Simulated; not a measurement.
# CuGa2Se4, PBE: a self-consistent calculation at fixed positions

Program: an electronic-structure code (development build), plane waves with its own PAW datasets. The cell is a crystal's, with a point defect. It was generated, and needn't be a real material.

## Input

Lengths are in Å, energies in eV and positions fractional. Keys for the starting density, mixing and convergence are left out.

```yaml
crystal:
  lattice:
    - [0.100546, 5.611571, 0.055282]
    - [5.794294, 0.100546, 0.022205]
    - [2.925634, 2.80182, -5.607087]
  atoms:
    - { symbol: Cu, position: [0.710978, 0.261963, 0.518844] }
    - { symbol: Ga, position: [0.496898, 0.540105, 0.998082] }
    - { symbol: Ga, position: [0.20304, 0.770438, 0.500499] }
    - { symbol: Se, position: [0.362458, 0.346824, 0.787015] }
    - { symbol: Se, position: [0.649031, 0.082667, 0.265142] }
    - { symbol: Se, position: [0.884052, 0.896265, 0.699434] }
    - { symbol: Se, position: [0.15418, 0.608238, 0.292116] }
kpoints:
  mp_grid: { grid: [4, 4, 3], shift: [0.0, 0.0, 0.0] }
magnetization:
  spin_polarized: false
scf:
  occupations: { method: fermi_dirac }
  lower_state_search: "off"
hamiltonian:
  pseudopotentials: { kind: paw }
  xc: pbe
basis:
  ecutwfc: 420
```

## Result

- Free energy: -36068.4533 eV per cell, -5152.6362 eV per atom (its zero depends on the PAW datasets)
- Energy extrapolated to zero smearing: -36068.3800 eV per cell
- Valence electrons: 109
- k-points at the start of the run: 26
- Spin: not polarised

Electrons near each atom are the smooth valence density's integral over a sphere (radii in Å: Cu 1.40, Ga 1.40, Se 1.40). The spheres may overlap, only waves up to 11 Å⁻¹ are summed, and the values aren't ionic charges.

| Atom | Electrons |
|---|---|
| Cu 1 | 18.50 |
| Ga 2 | 11.93 |
| Ga 3 | 12.55 |
| Se 4 | 14.96 |
| Se 5 | 14.86 |
| Se 6 | 15.27 |
| Se 7 | 15.25 |

Long-wave Fourier components of the smooth valence density, as its integral over the cell times exp(-iG·r), in electrons:

| h k l | d, Å | Re | Im |
|---|---|---|---|
| 0 0 1 | 5.645 | -23.5 | 1.68 |
| 0 1 0 | 5.168 | -6.24 | -4.43 |
| 0 1 1 | 5.138 | -7.81 | 2.68 |
| 1 0 0 | 5.062 | -11.0 | 4.17 |
| 1 0 1 | 4.984 | -16.9 | -8.34 |
| 1 1 1 | 4.101 | -16.9 | -10.7 |
| 1 -1 0 | 3.960 | -13.1 | 1.84 |
| 1 1 0 | 3.349 | 32.5 | 47.8 |
| 1 1 2 | 3.288 | 28.7 | -44.0 |
| 1 -1 -1 | 3.255 | 26.2 | -32.1 |
| 1 -1 1 | 3.229 | 43.1 | 50.3 |
| 0 1 -1 | 3.166 | -17.4 | 1.51 |
| 1 0 -1 | 3.153 | -13.1 | -9.22 |
| 0 1 2 | 3.145 | -9.98 | -11.6 |

This state isn't known to be the ground state.
